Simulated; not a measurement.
# B4Nd4, a composed functional: a self-consistent calculation at fixed positions

Program: an electronic-structure code (development build), plane waves with its own PAW datasets. The cell is a known structure type with other elements put in, at an estimated volume. It was generated, and needn't be a real material.

## Input

Lengths are in Å, energies in eV and positions fractional. Keys for the starting density, mixing and convergence are left out.

```yaml
crystal:
  lattice:
    - [4.116896, 0.0, 0.0]
    - [2.058448, -6.215529, 0.0]
    - [0.0, 0.0, -6.090911]
  atoms:
    - { symbol: B, position: [0.40206, 0.19588, 0.44428] }
    - { symbol: B, position: [0.59794, 0.80412, 0.94428] }
    - { symbol: B, position: [0.59794, 0.80412, 0.55572] }
    - { symbol: B, position: [0.40206, 0.19588, 0.05572] }
    - { symbol: Nd, position: [0.04827, 0.90346, 0.25] }
    - { symbol: Nd, position: [0.95173, 0.09654, 0.75] }
    - { symbol: Nd, position: [0.22565, 0.5487, 0.75] }
    - { symbol: Nd, position: [0.77435, 0.4513, 0.25] }
kpoints:
  mp_grid: { grid: [5, 3, 3], shift: [0.0, 0.5, 0.5] }
magnetization:
  spin_polarized: false
scf:
  occupations: { method: fermi_dirac }
  lower_state_search: "off"
hamiltonian:
  pseudopotentials: { kind: paw }
  xc: { exchange: { slater: 0.75, pbe: 0.25 }, correlation: lyp }
basis:
  ecutwfc: 420
```

## Result

- Free energy: -29116.9556 eV per cell, -3639.6194 eV per atom (its zero depends on the PAW datasets)
- Energy extrapolated to zero smearing: -29115.9663 eV per cell
- Valence electrons: 68
- k-points at the start of the run: 16
- Spin: not polarised

Electrons near each atom are the smooth valence density's integral over a sphere (radii in Å: B 1.15, Nd 1.40). The spheres may overlap, only waves up to 11 Å⁻¹ are summed, and the values aren't ionic charges.

| Atom | Electrons |
|---|---|
| B 1 | 2.39 |
| B 2 | 2.39 |
| B 3 | 2.39 |
| B 4 | 2.39 |
| Nd 5 | 11.59 |
| Nd 6 | 11.59 |
| Nd 7 | 11.55 |
| Nd 8 | 11.55 |

Long-wave Fourier components of the smooth valence density, as its integral over the cell times exp(-iG·r), in electrons:

| h k l | d, Å | Re | Im |
|---|---|---|---|
| 0 1 0 | 6.215 | 0.40 | 0.00 |
| 0 1 1 | 4.350 | 2.31 | 0.00 |
| 0 1 -1 | 4.350 | -2.31 | 0.00 |
| 1 0 0 | 3.908 | 12.9 | 0.00 |
| 1 1 0 | 3.908 | 12.9 | 0.00 |
| 1 0 1 | 3.289 | 8.88 | 0.00 |
| 1 0 -1 | 3.289 | -8.88 | 0.00 |
| 1 1 1 | 3.289 | -8.88 | 0.00 |
| 1 1 -1 | 3.289 | 8.88 | 0.00 |
| 0 2 0 | 3.108 | 11.2 | 0.00 |
| 0 0 2 | 3.046 | -22.0 | 0.00 |
| 1 2 0 | 2.921 | 3.71 | 0.00 |
| 1 -1 0 | 2.921 | 3.71 | 0.00 |
| 0 2 1 | 2.768 | 16.8 | 0.00 |

This state isn't known to be the ground state.
